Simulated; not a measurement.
# Zn4Sn4Sr4, r2SCAN: a self-consistent calculation at fixed positions

Program: an electronic-structure code (development build), plane waves with its own PAW datasets. The cell is a known structure type with other elements put in, then strained and with its atoms displaced. It was generated, and needn't be a real material.

## Input

Lengths are in Å, energies in eV and positions fractional. Keys for the starting density, mixing and convergence are left out.

```yaml
crystal:
  lattice:
    - [8.077087, 0.006735, 0.042239]
    - [0.004051, 4.785777, 0.030777]
    - [0.045182, 0.054735, 8.681807]
  atoms:
    - { symbol: Zn, position: [0.654852, 0.271593, 0.082203] }
    - { symbol: Zn, position: [0.846807, 0.712643, 0.548568] }
    - { symbol: Zn, position: [0.109538, 0.150216, 0.467861] }
    - { symbol: Zn, position: [0.389433, 0.751241, 0.91309] }
    - { symbol: Sn, position: [0.346307, 0.264973, 0.045193] }
    - { symbol: Sn, position: [0.243755, 0.736845, 0.610916] }
    - { symbol: Sn, position: [0.704332, 0.249471, 0.370637] }
    - { symbol: Sn, position: [0.727287, 0.793995, 0.863829] }
    - { symbol: Sr, position: [0.521407, 0.250313, 0.6991] }
    - { symbol: Sr, position: [0.019039, 0.769271, 0.211714] }
    - { symbol: Sr, position: [0.030293, 0.287339, 0.78407] }
    - { symbol: Sr, position: [0.493872, 0.760137, 0.308093] }
kpoints:
  mp_grid: { grid: [3, 4, 2], shift: [0.5, 0.0, 0.5] }
magnetization:
  spin_polarized: false
scf:
  occupations: { method: fermi_dirac }
  lower_state_search: "off"
hamiltonian:
  pseudopotentials: { kind: paw }
  xc: r2scan
basis:
  ecutwfc: 500
```

## Result

- Free energy: -51681.4649 eV per cell, -4306.7887 eV per atom (its zero depends on the PAW datasets)
- Energy extrapolated to zero smearing: -51681.4081 eV per cell
- Valence electrons: 144
- k-points at the start of the run: 12
- Spin: not polarised

Electrons near each atom are the smooth valence density's integral over a sphere (radii in Å: Zn 1.40, Sn 1.40, Sr 1.40). The spheres may overlap, only waves up to 11 Å⁻¹ are summed, and the values aren't ionic charges.

| Atom | Electrons |
|---|---|
| Zn 1 | 11.28 |
| Zn 2 | 11.04 |
| Zn 3 | 11.15 |
| Zn 4 | 11.28 |
| Sn 5 | 12.43 |
| Sn 6 | 12.38 |
| Sn 7 | 12.42 |
| Sn 8 | 12.30 |
| Sr 9 | 8.11 |
| Sr 10 | 7.97 |
| Sr 11 | 8.05 |
| Sr 12 | 8.09 |

Long-wave Fourier components of the smooth valence density, as the integral over the cell of the density times exp(-iG·r), in electrons:

| h k l | d, Å | Re | Im |
|---|---|---|---|
| 0 0 1 | 8.681 | -2.28 | 6.75 |
| 1 0 0 | 8.077 | -12.4 | 3.99 |
| 1 0 1 | 5.944 | -15.9 | 1.17 |
| 1 0 -1 | 5.883 | -31.0 | -3.20 |
| 0 1 0 | 4.785 | 3.07 | 1.36 |
| 0 0 2 | 4.340 | 14.0 | 3.70 |
| 0 1 1 | 4.214 | -18.4 | -7.59 |
| 0 1 -1 | 4.168 | 11.9 | -3.79 |
| 1 1 0 | 4.120 | 6.74 | 3.16 |
| 1 -1 0 | 4.114 | -1.08 | -7.18 |
| 2 0 0 | 4.038 | -11.7 | -4.41 |
| 1 0 2 | 3.840 | -14.1 | -11.7 |
| 1 0 -2 | 3.807 | 12.8 | -2.79 |
| 1 1 1 | 3.746 | -1.63 | -4.23 |

This state isn't known to be the ground state.
